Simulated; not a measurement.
# Rb2Lu2O4, PBE: a self-consistent calculation at fixed positions

Program: an electronic-structure code (development build), plane waves with its own PAW datasets. The cell is strained, with displaced atoms. It was generated, and needn't be a real material.

## Input

Lengths are in Å, energies in eV and positions fractional. Keys for the starting density, mixing and convergence are left out.

```yaml
crystal:
  lattice:
    - [5.123817, 2.95926, 0.020434]
    - [-1.744772, 3.023056, -0.018218]
    - [0.0547, -2.023281, 6.571655]
  atoms:
    - { symbol: Rb, position: [0.996427, 0.009821, 0.000962] }
    - { symbol: Rb, position: [0.503877, 0.525762, 0.99253] }
    - { symbol: Lu, position: [0.256406, 0.742859, 0.497411] }
    - { symbol: Lu, position: [0.7428, 0.234173, 0.494234] }
    - { symbol: O, position: [0.115154, 0.344202, 0.662871] }
    - { symbol: O, position: [0.606756, 0.844022, 0.662479] }
    - { symbol: O, position: [0.373112, 0.153814, 0.325009] }
    - { symbol: O, position: [0.88945, 0.660765, 0.324898] }
kpoints:
  mp_grid: { grid: [3, 5, 3], shift: [0.0, 0.0, 0.5] }
magnetization:
  spin_polarized: false
scf:
  occupations: { method: fermi_dirac }
  lower_state_search: "off"
hamiltonian:
  pseudopotentials: { kind: paw }
  xc: pbe
basis:
  ecutwfc: 420
```

## Result

- Free energy: -38280.4630 eV per cell, -4785.0579 eV per atom (its zero depends on the PAW datasets)
- Energy extrapolated to zero smearing: -38280.4630 eV per cell
- Valence electrons: 92
- k-points at the start of the run: 23
- Spin: not polarised

Electrons near each atom are the smooth valence density's integral over a sphere (radii in Å: Rb 1.40, Lu 1.40, O 0.95). The spheres may overlap, only waves up to 11 Å⁻¹ are summed, and the values aren't ionic charges.

| Atom | Electrons |
|---|---|
| Rb 1 | 7.52 |
| Rb 2 | 7.52 |
| Lu 3 | 23.10 |
| Lu 4 | 23.01 |
| O 5 | 5.66 |
| O 6 | 5.69 |
| O 7 | 5.68 |
| O 8 | 5.66 |

Long-wave Fourier components of the smooth valence density, as its integral over the cell times exp(-iG·r), in electrons:

| h k l | d, Å | Re | Im |
|---|---|---|---|
| 0 0 1 | 6.566 | -41.9 | -1.34 |
| 1 0 0 | 5.857 | -1.64 | -0.37 |
| 1 0 -1 | 4.716 | 1.47 | 1.41 |
| 1 0 1 | 4.092 | 1.89 | -0.14 |
| 0 1 -1 | 3.382 | -0.74 | 0.80 |
| 0 1 0 | 3.365 | 1.22 | 0.69 |
| 0 0 2 | 3.283 | 35.1 | 1.48 |
| 1 0 -2 | 3.054 | -1.04 | 0.58 |
| 1 1 -1 | 2.975 | -21.5 | -2.81 |
| 1 -1 0 | 2.966 | -23.4 | 3.36 |
| 2 0 0 | 2.929 | -23.4 | -0.10 |
| 1 -1 1 | 2.885 | 24.8 | -1.55 |
| 1 1 0 | 2.871 | 24.0 | 1.27 |
| 2 0 -1 | 2.828 | 24.5 | -1.03 |

This state isn't known to be the ground state.
